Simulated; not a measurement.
# FeBe8O9, PBE: a self-consistent calculation at fixed positions

Program: an electronic-structure code (development build), plane waves with its own PAW datasets. The cell is a slab in vacuum. It was generated, and needn't be a real material.

## Input

Lengths are in Å, energies in eV and positions fractional. Keys for the starting density, mixing and convergence are left out.

```yaml
crystal:
  lattice:
    - [8.13506059, 0.0, 0.0]
    - [-4.0675303, 7.04516913, 0.0]
    - [0.0, 0.0, 12.0]
  atoms:
    - { symbol: Fe, position: [0.0, 0.0, 0.5], spin: 4.0 }
    - { symbol: Be, position: [0.0, 0.333333333, 0.5] }
    - { symbol: Be, position: [0.0, 0.666666667, 0.5] }
    - { symbol: Be, position: [0.333333333, 0.0, 0.5] }
    - { symbol: Be, position: [0.333333333, 0.333333333, 0.5] }
    - { symbol: Be, position: [0.333333333, 0.666666667, 0.5] }
    - { symbol: Be, position: [0.666666667, 0.0, 0.5] }
    - { symbol: Be, position: [0.666666667, 0.333333333, 0.5] }
    - { symbol: Be, position: [0.666666667, 0.666666667, 0.5] }
    - { symbol: O, position: [0.110814806, 0.221629611, 0.5] }
    - { symbol: O, position: [0.111111111, 0.555555556, 0.5] }
    - { symbol: O, position: [0.110814806, 0.889185194, 0.5] }
    - { symbol: O, position: [0.444444444, 0.222222222, 0.5] }
    - { symbol: O, position: [0.444444444, 0.555555556, 0.5] }
    - { symbol: O, position: [0.444444444, 0.888888889, 0.5] }
    - { symbol: O, position: [0.777777778, 0.222222222, 0.5] }
    - { symbol: O, position: [0.777777778, 0.555555556, 0.5] }
    - { symbol: O, position: [0.778370389, 0.889185194, 0.5] }
kpoints:
  mp_grid: { grid: [3, 3, 1], shift: [0.0, 0.0, 0.0] }
magnetization:
  spin_polarized: true
scf:
  occupations: { method: fermi_dirac, width: 0.0219 }
hamiltonian:
  pseudopotentials: { kind: paw }
  xc: pbe
basis:
  ecutwfc: 420
```

## Result

- Free energy: -10345.5376 eV per cell, -574.7521 eV per atom (its zero depends on the PAW datasets)
- Energy extrapolated to zero smearing: -10345.5376 eV per cell
- Valence electrons: 86
- k-points at the start of the run: 3
- Spin: collinear
- Total spin moment of the cell: about 4.0 μB

Electrons near each atom are the smooth valence density's integral over a sphere (radii in Å: Fe 1.40, Be 1.31, O 0.95). The spheres may overlap, only waves up to 11 Å⁻¹ are summed, and the values aren't ionic charges. The spin moments are the program's own, from other spheres that don't overlap.

| Atom | Electrons | Spin moment, μB |
|---|---|---|
| Fe 1 | 19.40 | 2.57 |
| Be 2 | 4.40 | 0.01 |
| Be 3 | 4.40 | 0.01 |
| Be 4 | 4.40 | 0.01 |
| Be 5 | 4.40 | 0.01 |
| Be 6 | 4.40 | 0.00 |
| Be 7 | 4.40 | 0.01 |
| Be 8 | 4.40 | 0.00 |
| Be 9 | 4.40 | 0.01 |
| O 10 | 6.10 | 0.13 |
| O 11 | 5.89 | 0.01 |
| O 12 | 6.10 | 0.13 |
| O 13 | 5.90 | 0.00 |
| O 14 | 5.89 | 0.01 |
| O 15 | 5.89 | 0.01 |
| O 16 | 5.90 | 0.00 |
| O 17 | 5.90 | 0.00 |
| O 18 | 6.10 | 0.13 |

Long-wave Fourier components of the smooth valence density, as its integral over the cell times exp(-iG·r), in electrons:

| h k l | d, Å | Re | Im |
|---|---|---|---|
| 0 0 1 | 12.000 | -83.4 | 0.00 |
| 0 1 0 | 7.045 | 13.4 | -0.01 |
| 1 -1 0 | 7.045 | 13.4 | -0.01 |
| 1 0 0 | 7.045 | 13.4 | 0.01 |
| 0 1 1 | 6.075 | -13.1 | 0.01 |
| 0 1 -1 | 6.075 | -13.1 | 0.01 |
| 1 0 1 | 6.075 | -13.1 | -0.01 |
| 1 0 -1 | 6.075 | -13.1 | -0.01 |
| 1 -1 1 | 6.075 | -13.1 | 0.01 |
| 1 -1 -1 | 6.075 | -13.1 | 0.01 |
| 0 0 2 | 6.000 | 76.5 | 0.00 |
| 0 1 2 | 4.568 | 12.3 | -0.01 |
| 0 1 -2 | 4.568 | 12.3 | -0.01 |
| 1 -1 2 | 4.568 | 12.3 | -0.01 |

This state isn't known to be the ground state.
